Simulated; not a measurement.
# Cs3GaF6, a composed functional: a self-consistent calculation at fixed positions

Program: an electronic-structure code (development build), plane waves with its own PAW datasets. The cell is a slab in vacuum. It was generated, and needn't be a real material.

## Input

Lengths are in Å, energies in eV and positions fractional. Keys for the starting density, mixing and convergence are left out.

```yaml
crystal:
  lattice:
    - [6.750934, 0.0, 0.0]
    - [3.406845, -5.842542, 0.0]
    - [0.0, 0.0, 15.81261]
  atoms:
    - { symbol: Cs, position: [0.953663, 0.980955, 0.219094] }
    - { symbol: Cs, position: [0.262201, 0.297917, 0.058033] }
    - { symbol: Cs, position: [0.281914, 0.282408, 0.305769] }
    - { symbol: Ga, position: [0.63096, 0.61826, 0.128146] }
    - { symbol: F, position: [0.498275, 0.875671, 0.203655] }
    - { symbol: F, position: [0.764943, 0.766605, 0.056141] }
    - { symbol: F, position: [0.747294, 0.370585, 0.052925] }
    - { symbol: F, position: [0.490611, 0.50351, 0.202211] }
    - { symbol: F, position: [0.883907, 0.500461, 0.200597] }
    - { symbol: F, position: [0.352571, 0.76167, 0.062834] }
kpoints:
  mp_grid: { grid: [3, 3, 1], shift: [0.5, 0.5, 0.0] }
magnetization:
  spin_polarized: false
scf:
  occupations: { method: gaussian, width: 0.1152 }
  lower_state_search: "off"
hamiltonian:
  pseudopotentials: { kind: paw }
  xc: { exchange: slater, correlation: pbe }
basis:
  ecutwfc: 420
```

## Result

- Free energy: -24711.3987 eV per cell, -2471.1399 eV per atom (its zero depends on the PAW datasets)
- Energy extrapolated to zero smearing: -24711.3987 eV per cell
- Valence electrons: 82
- k-points at the start of the run: 5
- Spin: not polarised

Electrons near each atom are the smooth valence density's integral over a sphere (radii in Å: Cs 1.40, Ga 1.40, F 0.96). The spheres may overlap, only waves up to 11 Å⁻¹ are summed, and the values aren't ionic charges.

| Atom | Electrons |
|---|---|
| Cs 1 | 6.63 |
| Cs 2 | 6.65 |
| Cs 3 | 6.67 |
| Ga 4 | 13.24 |
| F 5 | 6.65 |
| F 6 | 6.62 |
| F 7 | 6.65 |
| F 8 | 6.66 |
| F 9 | 6.67 |
| F 10 | 6.64 |

Long-wave Fourier components of the smooth valence density, as its integral over the cell times exp(-iG·r), in electrons:

| h k l | d, Å | Re | Im |
|---|---|---|---|
| 0 0 1 | 15.813 | 41.8 | -55.9 |
| 0 0 2 | 7.906 | -8.95 | -40.5 |
| 1 1 0 | 5.859 | -5.48 | -20.6 |
| 0 1 0 | 5.843 | -17.3 | 9.61 |
| 1 0 0 | 5.832 | -15.4 | 9.63 |
| 1 1 1 | 5.494 | -13.8 | -12.2 |
| 1 1 -1 | 5.494 | 13.8 | -19.1 |
| 0 1 1 | 5.480 | -5.29 | 22.2 |
| 0 1 -1 | 5.480 | -17.9 | 0.19 |
| 1 0 1 | 5.472 | -3.75 | 21.7 |
| 1 0 -1 | 5.472 | -15.6 | 0.77 |
| 0 0 3 | 5.271 | -9.66 | -9.68 |
| 1 1 2 | 4.707 | -19.4 | -2.43 |
| 1 1 -2 | 4.707 | 19.8 | 2.37 |

This state isn't known to be the ground state.
